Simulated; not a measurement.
# Cu2S4SnFe, a composed functional: a self-consistent calculation at fixed positions

Program: an electronic-structure code (development build), plane waves with its own PAW datasets. The cell is strained, with displaced atoms. It was generated, and needn't be a real material.

## Input

Lengths are in Å, energies in eV and positions fractional. Keys for the starting density, mixing and convergence are left out.

```yaml
crystal:
  lattice:
    - [5.332438, -0.03022, 0.005128]
    - [-0.03022, 5.38552, 0.028287]
    - [0.005128, 0.028287, 5.265916]
  atoms:
    - { symbol: Cu, position: [0.00136, 0.508304, 0.50389] }
    - { symbol: Cu, position: [0.489492, 0.999369, 0.510794] }
    - { symbol: S, position: [0.313037, 0.283163, 0.213173] }
    - { symbol: S, position: [0.224113, 0.725056, 0.732224] }
    - { symbol: S, position: [0.729823, 0.768727, 0.256925] }
    - { symbol: S, position: [0.729551, 0.284339, 0.75584] }
    - { symbol: Sn, position: [0.995681, 0.021994, 0.012106] }
    - { symbol: Fe, position: [0.464279, 0.557055, 0.018647] }
kpoints:
  mp_grid: { grid: [4, 4, 4], shift: [0.5, 0.5, 0.5] }
magnetization:
  spin_polarized: false
scf:
  occupations: { method: fermi_dirac }
  lower_state_search: "off"
hamiltonian:
  pseudopotentials: { kind: paw }
  xc:
    exchange: { pbe: { weight: 1.0, kappa: 0.506, mu: 0.2674 } }
    correlation: { pbe: { weight: 1.0, beta: 0.0784 } }
basis:
  ecutwfc: 420
```

## Result

- Free energy: -27425.1849 eV per cell, -3428.1481 eV per atom (its zero depends on the PAW datasets)
- Energy extrapolated to zero smearing: -27425.0832 eV per cell
- Valence electrons: 92
- k-points at the start of the run: 32
- Spin: not polarised

Electrons near each atom are the smooth valence density's integral over a sphere (radii in Å: Cu 1.40, S 1.32, Sn 1.40, Fe 1.40). The spheres may overlap, only waves up to 11 Å⁻¹ are summed, and the values aren't ionic charges.

| Atom | Electrons |
|---|---|
| Cu 1 | 18.84 |
| Cu 2 | 18.68 |
| S 3 | 5.69 |
| S 4 | 5.66 |
| S 5 | 5.56 |
| S 6 | 5.38 |
| Sn 7 | 12.47 |
| Fe 8 | 16.27 |

Long-wave Fourier components of the smooth valence density, as the integral over the cell of the density times exp(-iG·r), in electrons:

| h k l | d, Å | Re | Im |
|---|---|---|---|
| 0 1 0 | 5.385 | -4.17 | 4.50 |
| 1 0 0 | 5.332 | -4.68 | -3.79 |
| 0 0 1 | 5.266 | -8.58 | -0.81 |
| 1 -1 0 | 3.811 | -11.6 | 5.92 |
| 0 1 1 | 3.785 | -2.06 | 1.09 |
| 1 1 0 | 3.768 | -9.14 | -0.06 |
| 1 0 1 | 3.751 | -3.22 | 0.18 |
| 0 1 -1 | 3.745 | -3.15 | 0.40 |
| 1 0 -1 | 3.743 | -3.36 | -3.73 |
| 1 -1 -1 | 3.096 | 45.9 | 22.9 |
| 1 -1 1 | 3.078 | 49.9 | -4.63 |
| 1 1 1 | 3.077 | 49.0 | 4.80 |
| 1 1 -1 | 3.051 | 47.5 | -8.79 |
| 0 2 0 | 2.692 | 34.8 | -8.76 |

This state isn't known to be the ground state. Spin polarisation was switched off, and a magnetic state may lie much lower.
